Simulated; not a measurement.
# CaF6PdLi2PbSiS4, PBE: a self-consistent calculation at fixed positions

Program: an electronic-structure code (development build), plane waves with its own PAW datasets. The cell is a stack of two films. It was generated, and needn't be a real material.

## Input

Lengths are in Å, energies in eV and positions fractional. Keys for the starting density, mixing and convergence are left out.

```yaml
crystal:
  lattice:
    - [5.605526, 0.001392, -0.002614]
    - [2.555763, 5.268731, 0.002151]
    - [-0.004544, 0.006167, 9.74875]
  atoms:
    - { symbol: Ca, position: [0.852136, 0.732346, 0.124581] }
    - { symbol: F, position: [0.543777, 0.08188, 0.034446] }
    - { symbol: F, position: [0.554341, 0.919489, 0.286397] }
    - { symbol: F, position: [0.053235, 0.991499, 0.190635] }
    - { symbol: F, position: [0.170815, 0.367659, 0.22964] }
    - { symbol: F, position: [0.763398, 0.302975, 0.368364] }
    - { symbol: F, position: [0.644982, 0.466736, 0.081226] }
    - { symbol: Pd, position: [0.170606, 0.104321, 0.327891] }
    - { symbol: Li, position: [0.981296, 0.034545, 0.487932] }
    - { symbol: Li, position: [0.679531, 0.737947, 0.772076] }
    - { symbol: Pb, position: [0.32552, 0.40307, 0.633356] }
    - { symbol: Si, position: [0.037111, 0.092422, 0.915747] }
    - { symbol: S, position: [0.018542, 0.465698, 0.928893] }
    - { symbol: S, position: [0.665896, 0.12082, 0.887171] }
    - { symbol: S, position: [0.239655, 0.930713, 0.701716] }
    - { symbol: S, position: [0.809901, 0.477685, 0.545525] }
kpoints:
  mp_grid: { grid: [4, 4, 2], shift: [0.0, 0.0, 0.0] }
magnetization:
  spin_polarized: false
scf:
  occupations: { method: fermi_dirac }
  lower_state_search: "off"
hamiltonian:
  pseudopotentials: { kind: paw }
  xc: pbe
basis:
  ecutwfc: 420
```

## Result

- Free energy: -30197.0599 eV per cell, -1887.3162 eV per atom (its zero depends on the PAW datasets)
- Energy extrapolated to zero smearing: -30196.8957 eV per cell
- Valence electrons: 118
- k-points at the start of the run: 20
- Spin: not polarised

Electrons near each atom are the smooth valence density's integral over a sphere (radii in Å: Ca 1.40, F 0.96, Pd 1.40, Li 1.40, Pb 1.40, Si 1.40, S 1.32). The spheres may overlap, only waves up to 11 Å⁻¹ are summed, and the values aren't ionic charges.

| Atom | Electrons |
|---|---|
| Ca 1 | 8.70 |
| F 2 | 6.76 |
| F 3 | 6.70 |
| F 4 | 6.81 |
| F 5 | 6.77 |
| F 6 | 6.65 |
| F 7 | 6.62 |
| Pd 8 | 18.19 |
| Li 9 | 3.68 |
| Li 10 | 2.89 |
| Pb 11 | 11.81 |
| Si 12 | 3.63 |
| S 13 | 5.44 |
| S 14 | 5.95 |
| S 15 | 5.28 |
| S 16 | 5.17 |

Long-wave Fourier components of the smooth valence density, as its integral over the cell times exp(-iG·r), in electrons:

| h k l | d, Å | Re | Im |
|---|---|---|---|
| 0 0 1 | 9.749 | 2.60 | -24.7 |
| 0 1 0 | 5.268 | 9.37 | -22.0 |
| 1 0 0 | 5.043 | 8.21 | -4.06 |
| 0 0 2 | 4.874 | -12.9 | -4.99 |
| 1 1 0 | 4.852 | -10.8 | -11.7 |
| 0 1 1 | 4.637 | -4.39 | -7.35 |
| 0 1 -1 | 4.632 | 8.27 | 25.1 |
| 1 0 -1 | 4.482 | -3.53 | 26.5 |
| 1 0 1 | 4.476 | -1.88 | 4.09 |
| 1 1 -1 | 4.344 | 9.78 | 5.98 |
| 1 1 1 | 4.343 | -24.4 | 16.4 |
| 0 1 2 | 3.580 | -0.22 | 16.4 |
| 0 1 -2 | 3.575 | -25.3 | -19.3 |
| 1 0 -2 | 3.507 | -4.68 | 13.1 |

This state isn't known to be the ground state.
